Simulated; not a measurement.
# Ba2O6NH3, LDA: a self-consistent calculation at fixed positions

Program: an electronic-structure code (development build), plane waves with its own PAW datasets. The cell is strained, with displaced atoms. It was generated, and needn't be a real material.

## Input

Lengths are in Å, energies in eV and positions fractional. Keys for the starting density, mixing and convergence are left out.

```yaml
crystal:
  lattice:
    - [3.395096, 5.879634, 0.001247]
    - [-3.395804, 5.880043, 0.000715]
    - [0.000293, 0.000624, 3.737314]
  atoms:
    - { symbol: Ba, position: [0.335283, 0.332055, 0.993047] }
    - { symbol: Ba, position: [0.695586, 0.635067, 0.999265] }
    - { symbol: O, position: [0.203072, 0.992242, 0.987573] }
    - { symbol: O, position: [0.008049, 0.814374, 0.008012] }
    - { symbol: O, position: [0.828807, 0.151774, 0.999965] }
    - { symbol: "N", position: [0.99447, 0.019618, 0.984926] }
    - { symbol: O, position: [0.445924, 0.549051, 0.482294] }
    - { symbol: O, position: [0.578948, 0.972493, 0.496079] }
    - { symbol: O, position: [0.988499, 0.460184, 0.469423] }
    - { symbol: H, position: [0.308642, 0.684539, 0.50682] }
    - { symbol: H, position: [0.68282, 0.991275, 0.544578] }
    - { symbol: H, position: [0.00386, 0.321878, 0.537407] }
kpoints:
  mp_grid: { grid: [3, 3, 5], shift: [0.0, 0.0, 0.0] }
magnetization:
  spin_polarized: false
scf:
  occupations: { method: fermi_dirac }
  lower_state_search: "off"
hamiltonian:
  pseudopotentials: { kind: paw }
  xc: lda
basis:
  ecutwfc: 420
```

## Result

- Free energy: -15311.2327 eV per cell, -1275.9361 eV per atom (its zero depends on the PAW datasets)
- Energy extrapolated to zero smearing: -15311.2327 eV per cell
- Valence electrons: 64
- k-points at the start of the run: 23
- Spin: not polarised

Electrons near each atom are the smooth valence density's integral over a sphere (radii in Å: Ba 1.40, O 0.95, N 1.02, H 0.66). The spheres may overlap, only waves up to 11 Å⁻¹ are summed, and the values aren't ionic charges.

| Atom | Electrons |
|---|---|
| Ba 1 | 7.38 |
| Ba 2 | 7.43 |
| O 3 | 5.79 |
| O 4 | 5.81 |
| O 5 | 6.55 |
| N 6 | 7.24 |
| O 7 | 5.84 |
| O 8 | 5.96 |
| O 9 | 5.87 |
| H 10 | 1.15 |
| H 11 | 1.63 |
| H 12 | 1.17 |

Long-wave Fourier components of the smooth valence density, as its integral over the cell times exp(-iG·r), in electrons:

| h k l | d, Å | Re | Im |
|---|---|---|---|
| 0 1 0 | 5.881 | 1.53 | 1.07 |
| 1 0 0 | 5.880 | 3.24 | 1.12 |
| 1 1 0 | 5.880 | 1.72 | 0.28 |
| 0 0 1 | 3.737 | 10.9 | -0.64 |
| 1 -1 0 | 3.395 | 6.49 | 2.25 |
| 1 2 0 | 3.395 | 6.86 | 2.36 |
| 2 1 0 | 3.395 | 5.25 | -4.03 |
| 1 0 1 | 3.155 | 12.1 | -1.33 |
| 1 1 1 | 3.155 | 11.8 | 0.40 |
| 0 1 1 | 3.154 | 12.2 | 0.54 |
| 0 1 -1 | 3.154 | 11.5 | -3.02 |
| 1 0 -1 | 3.154 | 11.5 | -0.94 |
| 1 1 -1 | 3.154 | 11.4 | -0.66 |
| 0 2 0 | 2.941 | 12.2 | -0.45 |

This state isn't known to be the ground state.
